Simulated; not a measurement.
# NiMo2Si2, a composed functional: a self-consistent calculation at fixed positions

Program: an electronic-structure code (development build), plane waves with its own PAW datasets. The cell is a known structure type with other elements put in, at an estimated volume. It was generated, and needn't be a real material.

## Input

Lengths are in Å, energies in eV and positions fractional. Keys for the starting density, mixing and convergence are left out.

```yaml
crystal:
  lattice:
    - [0.0, 0.0, 3.509029]
    - [3.900761, -2.51039, 1.754515]
    - [3.900761, 2.51039, -1.754515]
  atoms:
    - { symbol: Ni, position: [0.0, 0.0, 0.0] }
    - { symbol: Mo, position: [0.5, 0.7, 0.7] }
    - { symbol: Mo, position: [0.5, 0.3, 0.3] }
    - { symbol: Si, position: [0.8, 0.7, 0.3] }
    - { symbol: Si, position: [0.2, 0.3, 0.7] }
kpoints:
  mp_grid: { grid: [6, 4, 4], shift: [0.0, 0.0, 0.0] }
magnetization:
  spin_polarized: false
scf:
  occupations: { method: fermi_dirac }
  lower_state_search: "off"
hamiltonian:
  pseudopotentials: { kind: paw }
  xc: { exchange: { pbe: 0.46, b88: 0.54 }, correlation: pbesol }
basis:
  ecutwfc: 420
```

## Result

- Free energy: -17073.1581 eV per cell, -3414.6316 eV per atom (its zero depends on the PAW datasets)
- Energy extrapolated to zero smearing: -17073.0929 eV per cell
- Valence electrons: 54
- k-points at the start of the run: 34
- Spin: not polarised

Electrons near each atom are the smooth valence density's integral over a sphere (radii in Å: Ni 1.38, Mo 1.40, Si 1.40). The spheres may overlap, only waves up to 11 Å⁻¹ are summed, and the values aren't ionic charges.

| Atom | Electrons |
|---|---|
| Ni 1 | 18.08 |
| Mo 2 | 12.63 |
| Mo 3 | 12.63 |
| Si 4 | 4.34 |
| Si 5 | 4.34 |

Long-wave Fourier components of the smooth valence density, as its integral over the cell times exp(-iG·r), in electrons:

| h k l | d, Å | Re | Im |
|---|---|---|---|
| 0 0 1 | 4.222 | 7.83 | 0.00 |
| 0 1 0 | 4.222 | 7.83 | 0.00 |
| 0 1 1 | 3.901 | 3.34 | 0.00 |
| 1 0 -1 | 3.200 | 16.5 | 0.00 |
| 1 1 0 | 3.200 | 16.5 | 0.00 |
| 1 0 0 | 2.876 | -0.68 | 0.00 |
| 1 1 -1 | 2.876 | -0.68 | 0.00 |
| 0 1 -1 | 2.510 | 23.9 | 0.00 |
| 1 0 -2 | 2.315 | 20.9 | 0.00 |
| 1 1 1 | 2.315 | 20.9 | 0.00 |
| 1 2 0 | 2.315 | 20.9 | 0.00 |
| 1 -1 -1 | 2.315 | 20.9 | 0.00 |
| 0 1 2 | 2.309 | 20.3 | 0.00 |
| 0 2 1 | 2.309 | 20.3 | 0.00 |

This state isn't known to be the ground state.
